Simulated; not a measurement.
# Sb2Te4SeHf2Si2, PBE: a self-consistent calculation at fixed positions

Program: an electronic-structure code (development build), plane waves with its own PAW datasets. The cell is a stack of two films. It was generated, and needn't be a real material.

## Input

Lengths are in Å, energies in eV and positions fractional. Keys for the starting density, mixing and convergence are left out.

```yaml
crystal:
  lattice:
    - [10.081129, -0.186269, 0.008001]
    - [-0.502934, 3.928374, 0.008334]
    - [0.006233, 0.017396, 7.833221]
  atoms:
    - { symbol: Sb, position: [0.898713, 0.918014, 0.26792] }
    - { symbol: Sb, position: [0.50649, 0.260979, 0.334858] }
    - { symbol: Te, position: [0.051794, 0.571393, 0.427096] }
    - { symbol: Te, position: [0.392571, 0.722675, 0.153611] }
    - { symbol: Se, position: [0.729802, 0.341755, 0.056195] }
    - { symbol: Hf, position: [0.225055, 0.429073, 0.654984] }
    - { symbol: Hf, position: [0.805969, 0.941199, 0.899132] }
    - { symbol: Si, position: [0.021836, 0.504604, 0.902731] }
    - { symbol: Si, position: [0.018519, 0.995294, 0.649823] }
    - { symbol: Te, position: [0.665472, 0.486264, 0.654581] }
    - { symbol: Te, position: [0.367615, 0.077314, 0.853626] }
kpoints:
  mp_grid: { grid: [2, 5, 3], shift: [0.0, 0.0, 0.5] }
magnetization:
  spin_polarized: false
scf:
  occupations: { method: fermi_dirac }
  lower_state_search: "off"
hamiltonian:
  pseudopotentials: { kind: paw }
  xc: pbe
basis:
  ecutwfc: 420
```

## Result

- Free energy: -79068.0136 eV per cell, -7188.0012 eV per atom (its zero depends on the PAW datasets)
- Energy extrapolated to zero smearing: -79067.8871 eV per cell
- Valence electrons: 170
- k-points at the start of the run: 16
- Spin: not polarised

Electrons near each atom are the smooth valence density's integral over a sphere (radii in Å: Sb 1.40, Te 1.40, Se 1.40, Hf 1.40, Si 1.40). The spheres may overlap, only waves up to 11 Å⁻¹ are summed, and the values aren't ionic charges.

| Atom | Electrons |
|---|---|
| Sb 1 | 13.12 |
| Sb 2 | 13.08 |
| Te 3 | 14.41 |
| Te 4 | 14.20 |
| Se 5 | 15.38 |
| Hf 6 | 24.08 |
| Hf 7 | 24.21 |
| Si 8 | 3.00 |
| Si 9 | 3.45 |
| Te 10 | 14.05 |
| Te 11 | 14.21 |

Long-wave Fourier components of the smooth valence density, as its integral over the cell times exp(-iG·r), in electrons:

| h k l | d, Å | Re | Im |
|---|---|---|---|
| 1 0 0 | 9.976 | -0.47 | 9.74 |
| 0 0 1 | 7.833 | 8.14 | 13.8 |
| 1 0 1 | 6.167 | -1.96 | 31.7 |
| 1 0 -1 | 6.154 | -19.5 | 25.5 |
| 2 0 0 | 4.988 | -25.0 | 19.4 |
| 2 0 1 | 4.212 | -11.0 | -6.65 |
| 2 0 -1 | 4.203 | -35.5 | 79.5 |
| 0 1 0 | 3.918 | -11.0 | -7.45 |
| 0 0 2 | 3.917 | -11.7 | 2.76 |
| 1 -1 0 | 3.842 | 5.59 | 4.06 |
| 1 0 2 | 3.648 | -6.17 | 26.3 |
| 1 0 -2 | 3.643 | 26.0 | 3.19 |
| 0 1 1 | 3.511 | 45.1 | -0.04 |
| 0 1 -1 | 3.498 | 23.2 | 9.19 |

This state isn't known to be the ground state.
